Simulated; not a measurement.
# Sr2F6Cr2, r2SCAN: a self-consistent calculation at fixed positions

Program: an electronic-structure code (development build), plane waves with its own PAW datasets. The cell is a known structure type with other elements put in, at an estimated volume. It was generated, and needn't be a real material.

## Input

Lengths are in Å, energies in eV and positions fractional. Keys for the starting density, mixing and convergence are left out.

```yaml
crystal:
  lattice:
    - [3.96575961, 3.96575961, 0.0]
    - [3.96575961, -3.96575961, 0.0]
    - [0.0, 0.0, 3.96575961]
  atoms:
    - { symbol: Sr, position: [0.0, 0.0, 0.0] }
    - { symbol: Sr, position: [0.5, 0.5, 0.0] }
    - { symbol: F, position: [0.25, 0.75, 0.5] }
    - { symbol: F, position: [0.75, 0.25, 0.5] }
    - { symbol: F, position: [0.25, 0.25, 0.5] }
    - { symbol: F, position: [0.75, 0.75, 0.5] }
    - { symbol: F, position: [0.0, 0.5, 0.0] }
    - { symbol: F, position: [0.5, 0.0, 0.0] }
    - { symbol: Cr, position: [0.0, 0.5, 0.5] }
    - { symbol: Cr, position: [0.5, 0.0, 0.5] }
kpoints:
  mp_grid: { grid: [3, 3, 5], shift: [0.5, 0.5, 0.0] }
magnetization:
  spin_polarized: true
scf:
  occupations: { method: gaussian, width: 0.0752 }
hamiltonian:
  pseudopotentials: { kind: paw }
  xc: r2scan
basis:
  ecutwfc: 500
```

## Result

- Free energy: -18741.2789 eV per cell, -1874.1279 eV per atom (its zero depends on the PAW datasets)
- Energy extrapolated to zero smearing: -18741.2768 eV per cell
- Valence electrons: 90
- k-points at the start of the run: 9
- Spin: collinear
- Total spin moment of the cell: about 8.8 μB

Electrons near each atom are the smooth valence density's integral over a sphere (radii in Å: Sr 1.40, F 0.96, Cr 1.40). The spheres may overlap, only waves up to 11 Å⁻¹ are summed, and the values aren't ionic charges. The spin moments are the program's own, from other spheres that don't overlap.

| Atom | Electrons | Spin moment, μB |
|---|---|---|
| Sr 1 | 8.05 | 0.00 |
| Sr 2 | 8.05 | 0.00 |
| F 3 | 6.81 | 0.06 |
| F 4 | 6.81 | 0.06 |
| F 5 | 6.81 | 0.06 |
| F 6 | 6.81 | 0.06 |
| F 7 | 6.81 | 0.06 |
| F 8 | 6.81 | 0.06 |
| Cr 9 | 14.15 | 3.33 |
| Cr 10 | 14.15 | 3.33 |

Long-wave Fourier components of the smooth valence density, as its integral over the cell times exp(-iG·r), in electrons:

| h k l | d, Å | Re | Im |
|---|---|---|---|
| 0 0 1 | 3.966 | -22.0 | 0.00 |
| 1 1 0 | 3.966 | -22.1 | 0.00 |
| 1 -1 0 | 3.966 | -22.1 | 0.00 |
| 0 2 0 | 2.804 | 16.1 | 0.00 |
| 1 1 1 | 2.804 | 16.2 | 0.00 |
| 1 1 -1 | 2.804 | 16.2 | 0.00 |
| 1 -1 1 | 2.804 | 16.2 | 0.00 |
| 1 -1 -1 | 2.804 | 16.2 | 0.00 |
| 2 0 0 | 2.804 | 16.1 | 0.00 |
| 0 2 1 | 2.290 | 18.0 | 0.00 |
| 0 2 -1 | 2.290 | 18.0 | 0.00 |
| 2 0 1 | 2.290 | 18.0 | 0.00 |
| 2 0 -1 | 2.290 | 18.0 | 0.00 |
| 0 0 2 | 1.983 | 42.0 | 0.00 |

This state isn't known to be the ground state.
